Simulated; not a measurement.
# Co2O4H2, r2SCAN: a self-consistent calculation at fixed positions

Program: an electronic-structure code (development build), plane waves with its own PAW datasets. The cell is a known structure type with other elements put in, at an estimated volume. It was generated, and needn't be a real material.

## Input

Lengths are in Å, energies in eV and positions fractional. Keys for the starting density, mixing and convergence are left out.

```yaml
crystal:
  lattice:
    - [4.84802412, 0.0, 0.0]
    - [0.0, 4.3097971, 0.0]
    - [0.0, 0.0, 2.94781373]
  atoms:
    - { symbol: Co, position: [0.0, 0.2384, 0.0], spin: 3.0 }
    - { symbol: Co, position: [0.5, 0.7616, 0.5], spin: 3.0 }
    - { symbol: O, position: [0.3205, 0.4816, 0.0], spin: 0.0 }
    - { symbol: O, position: [0.8205, 0.5184, 0.5], spin: 0.0 }
    - { symbol: O, position: [0.6207, 0.9925, 0.0], spin: 0.0 }
    - { symbol: O, position: [0.1207, 0.0075, 0.5], spin: 0.0 }
    - { symbol: H, position: [0.5093, 0.2044, 0.0], spin: 0.0 }
    - { symbol: H, position: [0.0093, 0.7956, 0.5], spin: 0.0 }
kpoints:
  mp_grid: { grid: [4, 4, 6], shift: [0.5, 0.5, 0.0] }
magnetization:
  spin_polarized: true
scf:
  occupations: { method: gaussian, width: 0.1326 }
hamiltonian:
  pseudopotentials: { kind: paw }
  xc: r2scan
basis:
  ecutwfc: 500
```

## Result

- Free energy: -12567.4435 eV per cell, -1570.9304 eV per atom (its zero depends on the PAW datasets)
- Energy extrapolated to zero smearing: -12567.4435 eV per cell
- Valence electrons: 60
- k-points at the start of the run: 16
- Spin: collinear
- Total spin moment of the cell: about 0.0 μB

Electrons near each atom are the smooth valence density's integral over a sphere (radii in Å: Co 1.39, O 0.95, H 0.66). The spheres may overlap, only waves up to 11 Å⁻¹ are summed, and the values aren't ionic charges. The spin moments are the program's own, from other spheres that don't overlap.

| Atom | Electrons | Spin moment, μB |
|---|---|---|
| Co 1 | 17.34 | -0.06 |
| Co 2 | 17.34 | -0.06 |
| O 3 | 5.66 | 0.06 |
| O 4 | 5.66 | 0.06 |
| O 5 | 5.88 | -0.01 |
| O 6 | 5.88 | -0.01 |
| H 7 | 0.89 | 0.00 |
| H 8 | 0.89 | 0.00 |

Long-wave Fourier components of the smooth valence density, as the integral over the cell of the density times exp(-iG·r), in electrons:

| h k l | d, Å | Re | Im |
|---|---|---|---|
| 0 1 0 | 4.310 | 2.41 | 0.00 |
| 1 1 0 | 3.221 | -1.21 | -24.3 |
| 1 -1 0 | 3.221 | 1.21 | 24.3 |
| 1 0 1 | 2.519 | 12.7 | -1.65 |
| 1 0 -1 | 2.519 | 12.7 | -1.65 |
| 0 1 1 | 2.433 | 0.00 | -23.3 |
| 0 1 -1 | 2.433 | 0.00 | -23.3 |
| 2 0 0 | 2.424 | 18.5 | -1.80 |
| 1 1 1 | 2.175 | -0.77 | 10.6 |
| 1 1 -1 | 2.175 | -0.77 | 10.6 |
| 1 -1 1 | 2.175 | -0.77 | 10.6 |
| 1 -1 -1 | 2.175 | -0.77 | 10.6 |
| 0 2 0 | 2.155 | -7.54 | 0.00 |
| 2 1 0 | 2.113 | 6.10 | -11.5 |

This state isn't known to be the ground state.
